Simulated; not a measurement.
# Ba2WO6Fe, LDA: a self-consistent calculation at fixed positions

Program: an electronic-structure code (development build), plane waves with its own PAW datasets. The cell is strained, with displaced atoms. It was generated, and needn't be a real material.

## Input

Lengths are in Å, energies in eV and positions fractional. Keys for the starting density, mixing and convergence are left out.

```yaml
crystal:
  lattice:
    - [0.080696, 4.139824, 4.178798]
    - [4.11308, 0.064078, 4.195416]
    - [4.098728, 4.142091, 0.078429]
  atoms:
    - { symbol: Ba, position: [0.214058, 0.287499, 0.239677] }
    - { symbol: Ba, position: [0.789124, 0.728389, 0.732912] }
    - { symbol: W, position: [0.980762, 0.020994, 0.01843] }
    - { symbol: O, position: [0.716755, 0.209756, 0.288066] }
    - { symbol: O, position: [0.24993, 0.744341, 0.235469] }
    - { symbol: O, position: [0.250481, 0.801888, 0.739196] }
    - { symbol: O, position: [0.786788, 0.238896, 0.768221] }
    - { symbol: O, position: [0.235336, 0.231841, 0.762115] }
    - { symbol: O, position: [0.769416, 0.779563, 0.21731] }
    - { symbol: Fe, position: [0.473727, 0.519337, 0.496244] }
kpoints:
  mp_grid: { grid: [4, 4, 4], shift: [0.5, 0.0, 0.5] }
magnetization:
  spin_polarized: false
scf:
  occupations: { method: methfessel_paxton, width: 0.2901 }
  lower_state_search: "off"
hamiltonian:
  pseudopotentials: { kind: paw }
  xc: lda
basis:
  ecutwfc: 420
```

## Result

- Free energy: -29447.1386 eV per cell, -2944.7139 eV per atom (its zero depends on the PAW datasets)
- Energy extrapolated to zero smearing: -29447.1506 eV per cell
- Valence electrons: 86
- k-points at the start of the run: 32
- Spin: not polarised

Electrons near each atom are the smooth valence density's integral over a sphere (radii in Å: Ba 1.40, W 1.40, O 0.95, Fe 1.40). The spheres may overlap, only waves up to 11 Å⁻¹ are summed, and the values aren't ionic charges.

| Atom | Electrons |
|---|---|
| Ba 1 | 7.38 |
| Ba 2 | 7.40 |
| W 3 | 13.61 |
| O 4 | 5.69 |
| O 5 | 5.66 |
| O 6 | 5.62 |
| O 7 | 5.72 |
| O 8 | 5.66 |
| O 9 | 5.69 |
| Fe 10 | 15.46 |

Long-wave Fourier components of the smooth valence density, as its integral over the cell times exp(-iG·r), in electrons:

| h k l | d, Å | Re | Im |
|---|---|---|---|
| 1 1 1 | 4.828 | 2.27 | -2.39 |
| 0 1 0 | 4.729 | -0.79 | 0.35 |
| 0 0 1 | 4.708 | -2.78 | -1.23 |
| 1 0 0 | 4.703 | 0.82 | -1.40 |
| 1 1 0 | 4.147 | 21.5 | 1.62 |
| 1 0 1 | 4.108 | 22.4 | 3.70 |
| 0 1 1 | 4.064 | 22.0 | -1.97 |
| 2 1 1 | 2.940 | 15.7 | 4.98 |
| 1 2 1 | 2.937 | 17.0 | -2.11 |
| 1 1 2 | 2.913 | 16.0 | 2.43 |
| 0 1 -1 | 2.897 | 15.0 | -1.93 |
| 1 0 -1 | 2.870 | 15.6 | 0.80 |
| 1 -1 0 | 2.866 | 14.6 | 5.54 |
| 2 2 1 | 2.524 | 0.00 | -1.93 |

This state isn't known to be the ground state.
